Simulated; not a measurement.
# O2Ti4Mn4Bi4, PBEsol: a self-consistent calculation at fixed positions

Program: an electronic-structure code (development build), plane waves with its own PAW datasets. The cell is a known structure type with other elements put in, then strained and with its atoms displaced. It was generated, and needn't be a real material.

## Input

Lengths are in Å, energies in eV and positions fractional. Keys for the starting density, mixing and convergence are left out.

```yaml
crystal:
  lattice:
    - [2.150247, 3.806529, 0.041376]
    - [-2.213843, 3.843246, 0.070826]
    - [-0.123227, 0.271055, 18.295278]
  atoms:
    - { symbol: O, position: [0.367196, 0.349395, 0.743698] }
    - { symbol: O, position: [0.715847, 0.610728, 0.250942] }
    - { symbol: Ti, position: [0.967189, 0.017137, 0.009429] }
    - { symbol: Ti, position: [0.027348, 0.990664, 0.502221] }
    - { symbol: Mn, position: [0.325417, 0.347977, 0.649043] }
    - { symbol: Mn, position: [0.68293, 0.671341, 0.151245] }
    - { symbol: Mn, position: [0.347845, 0.294081, 0.854171] }
    - { symbol: Mn, position: [0.691731, 0.650812, 0.350122] }
    - { symbol: Bi, position: [0.332252, 0.331193, 0.388246] }
    - { symbol: Bi, position: [0.686874, 0.648225, 0.890366] }
    - { symbol: Bi, position: [0.307081, 0.330773, 0.112172] }
    - { symbol: Bi, position: [0.652695, 0.654175, 0.618518] }
    - { symbol: Ti, position: [0.032881, 0.957512, 0.245898] }
    - { symbol: Ti, position: [0.012223, 0.005888, 0.748912] }
kpoints:
  mp_grid: { grid: [5, 5, 1], shift: [0.0, 0.0, 0.0] }
magnetization:
  spin_polarized: false
scf:
  occupations: { method: fermi_dirac }
  lower_state_search: "off"
hamiltonian:
  pseudopotentials: { kind: paw }
  xc: pbesol
basis:
  ecutwfc: 420
```

## Result

- Free energy: -75450.6964 eV per cell, -5389.3355 eV per atom (its zero depends on the PAW datasets)
- Energy extrapolated to zero smearing: -75450.3246 eV per cell
- Valence electrons: 180
- k-points at the start of the run: 13
- Spin: not polarised

Electrons near each atom are the smooth valence density's integral over a sphere (radii in Å: O 0.95, Ti 1.40, Mn 1.40, Bi 1.40). The spheres may overlap, only waves up to 11 Å⁻¹ are summed, and the values aren't ionic charges.

| Atom | Electrons |
|---|---|
| O 1 | 5.62 |
| O 2 | 5.64 |
| Ti 3 | 10.37 |
| Ti 4 | 10.34 |
| Mn 5 | 15.15 |
| Mn 6 | 14.91 |
| Mn 7 | 14.54 |
| Mn 8 | 14.87 |
| Bi 9 | 12.98 |
| Bi 10 | 12.98 |
| Bi 11 | 13.02 |
| Bi 12 | 13.02 |
| Ti 13 | 10.40 |
| Ti 14 | 10.40 |

Long-wave Fourier components of the smooth valence density, as its integral over the cell times exp(-iG·r), in electrons:

| h k l | d, Å | Re | Im |
|---|---|---|---|
| 0 0 1 | 18.288 | 0.58 | -0.59 |
| 0 0 2 | 9.144 | -20.3 | -2.74 |
| 0 0 3 | 6.096 | 1.86 | -0.49 |
| 0 0 4 | 4.572 | -36.8 | 2.89 |
| 1 1 0 | 3.823 | -16.1 | -1.46 |
| 0 1 0 | 3.817 | -16.6 | -1.52 |
| 1 1 1 | 3.764 | -20.7 | 4.43 |
| 1 0 0 | 3.763 | -9.84 | 0.07 |
| 0 1 1 | 3.756 | 23.7 | -0.31 |
| 1 1 -1 | 3.721 | 13.3 | -2.57 |
| 0 1 -1 | 3.717 | -18.3 | -3.43 |
| 1 0 1 | 3.688 | 19.8 | -1.69 |
| 1 0 -1 | 3.684 | -17.4 | 9.58 |
| 0 0 5 | 3.658 | -2.40 | -2.86 |

This state isn't known to be the ground state.
